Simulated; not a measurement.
# Bi3Se3As, r2SCAN: a self-consistent calculation at fixed positions

Program: an electronic-structure code (development build), plane waves with its own PAW datasets. The cell is a known structure type with other elements put in, then strained and with its atoms displaced. It was generated, and needn't be a real material.

## Input

Lengths are in Å, energies in eV and positions fractional. Keys for the starting density, mixing and convergence are left out.

```yaml
crystal:
  lattice:
    - [4.830248, 2.778778, 2.338843]
    - [-4.847741, 2.821751, 2.323571]
    - [0.028469, -5.589487, 2.317891]
  atoms:
    - { symbol: Bi, position: [0.199899, 0.20259, 0.581395] }
    - { symbol: Bi, position: [0.575259, 0.202533, 0.201106] }
    - { symbol: Bi, position: [0.202919, 0.590259, 0.217512] }
    - { symbol: Se, position: [0.642398, 0.631598, 0.011893] }
    - { symbol: Se, position: [0.030738, 0.619416, 0.630635] }
    - { symbol: Se, position: [0.665243, 0.034974, 0.654712] }
    - { symbol: As, position: [0.713368, 0.734319, 0.734478] }
kpoints:
  mp_grid: { grid: [4, 4, 4], shift: [0.0, 0.5, 0.5] }
magnetization:
  spin_polarized: false
scf:
  occupations: { method: methfessel_paxton, width: 0.0186 }
  lower_state_search: "off"
hamiltonian:
  pseudopotentials: { kind: paw }
  xc: r2scan
basis:
  ecutwfc: 500
```

## Result

- Free energy: -58527.9332 eV per cell, -8361.1333 eV per atom (its zero depends on the PAW datasets)
- Energy extrapolated to zero smearing: -58527.9332 eV per cell
- Valence electrons: 108
- k-points at the start of the run: 32
- Spin: not polarised

Electrons near each atom are the smooth valence density's integral over a sphere (radii in Å: Bi 1.40, Se 1.40, As 1.40). The spheres may overlap, only waves up to 11 Å⁻¹ are summed, and the values aren't ionic charges.

| Atom | Electrons |
|---|---|
| Bi 1 | 12.67 |
| Bi 2 | 12.66 |
| Bi 3 | 12.65 |
| Se 4 | 15.32 |
| Se 5 | 15.04 |
| Se 6 | 15.26 |
| As 7 | 14.84 |

Long-wave Fourier components of the smooth valence density, as its integral over the cell times exp(-iG·r), in electrons:

| h k l | d, Å | Re | Im |
|---|---|---|---|
| 0 1 0 | 5.370 | -10.3 | 13.2 |
| 1 0 0 | 5.367 | -8.49 | 15.5 |
| 0 0 1 | 5.357 | -9.08 | 16.4 |
| 0 1 -1 | 4.861 | 1.53 | 0.55 |
| 1 -1 0 | 4.839 | 0.04 | 2.89 |
| 1 0 -1 | 4.824 | 0.75 | 3.36 |
| 1 -1 1 | 3.606 | 6.39 | 10.9 |
| 1 1 -1 | 3.600 | 7.58 | 10.8 |
| 1 -1 -1 | 3.577 | 15.6 | -15.8 |
| 1 1 0 | 3.226 | -24.9 | 16.9 |
| 1 0 1 | 3.225 | -31.5 | 17.9 |
| 0 1 1 | 3.215 | -23.6 | 17.3 |
| 0 2 -1 | 2.897 | -5.76 | 1.59 |
| 0 1 -2 | 2.891 | -3.79 | -1.72 |

This state isn't known to be the ground state.
